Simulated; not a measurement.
# Ni2HfIn, a composed functional: a self-consistent calculation at fixed positions

Program: an electronic-structure code (development build), plane waves with its own PAW datasets. The cell is a known structure type with other elements put in, at an estimated volume. It was generated, and needn't be a real material.

## Input

Lengths are in Å, energies in eV and positions fractional. Keys for the starting density, mixing and convergence are left out.

```yaml
crystal:
  lattice:
    - [0.0, 3.05281418, 3.05281418]
    - [3.05281418, 0.0, 3.05281418]
    - [3.05281418, 3.05281418, 0.0]
  atoms:
    - { symbol: Ni, position: [0.25, 0.25, 0.25], spin: 2.0 }
    - { symbol: Ni, position: [0.75, 0.75, 0.75], spin: 2.0 }
    - { symbol: Hf, position: [0.0, 0.0, 0.0], spin: 0.0 }
    - { symbol: In, position: [0.5, 0.5, 0.5], spin: 0.0 }
kpoints:
  mp_grid: { grid: [5, 5, 5], shift: [0, 0, 0] }
magnetization:
  spin_polarized: true
scf:
  occupations: { method: fermi_dirac }
hamiltonian:
  pseudopotentials: { kind: paw }
  xc: { preset: r2scan0, exx: 0.224 }
basis:
  ecutwfc: 500
```

## Result

- Free energy: -33027.6530 eV per cell, -8256.9132 eV per atom (its zero depends on the PAW datasets)
- Energy extrapolated to zero smearing: -33027.6494 eV per cell
- Valence electrons: 75
- k-points at the start of the run: 10
- Spin: collinear
- Total spin moment of the cell: about 1.2 μB

Electrons near each atom are the smooth valence density's integral over a sphere (radii in Å: Ni 1.38, Hf 1.40, In 1.40). The spheres may overlap, only waves up to 11 Å⁻¹ are summed, and the values aren't ionic charges. The spin moments are the program's own, from other spheres that don't overlap.

| Atom | Electrons | Spin moment, μB |
|---|---|---|
| Ni 1 | 17.92 | 0.70 |
| Ni 2 | 17.92 | 0.70 |
| Hf 3 | 24.20 | -0.04 |
| In 4 | 11.99 | 0.01 |

Long-wave Fourier components of the smooth valence density, as its integral over the cell times exp(-iG·r), in electrons:

| h k l | d, Å | Re | Im |
|---|---|---|---|
| 0 0 1 | 3.525 | 10.5 | 0.00 |
| 0 1 0 | 3.525 | 10.5 | 0.00 |
| 1 0 0 | 3.525 | 10.5 | 0.00 |
| 1 1 1 | 3.525 | 10.5 | 0.00 |
| 0 1 1 | 3.053 | -2.26 | 0.00 |
| 1 0 1 | 3.053 | -2.34 | 0.00 |
| 1 1 0 | 3.053 | -2.34 | 0.00 |
| 1 2 1 | 2.159 | 40.7 | 0.00 |
| 2 1 1 | 2.159 | 40.8 | 0.00 |
| 0 1 -1 | 2.159 | 40.8 | 0.00 |
| 1 0 -1 | 2.159 | 40.7 | 0.00 |
| 1 1 2 | 2.159 | 40.7 | 0.00 |
| 1 -1 0 | 2.159 | 40.7 | 0.00 |
| 0 1 2 | 1.841 | 6.77 | 0.00 |

This state isn't known to be the ground state.
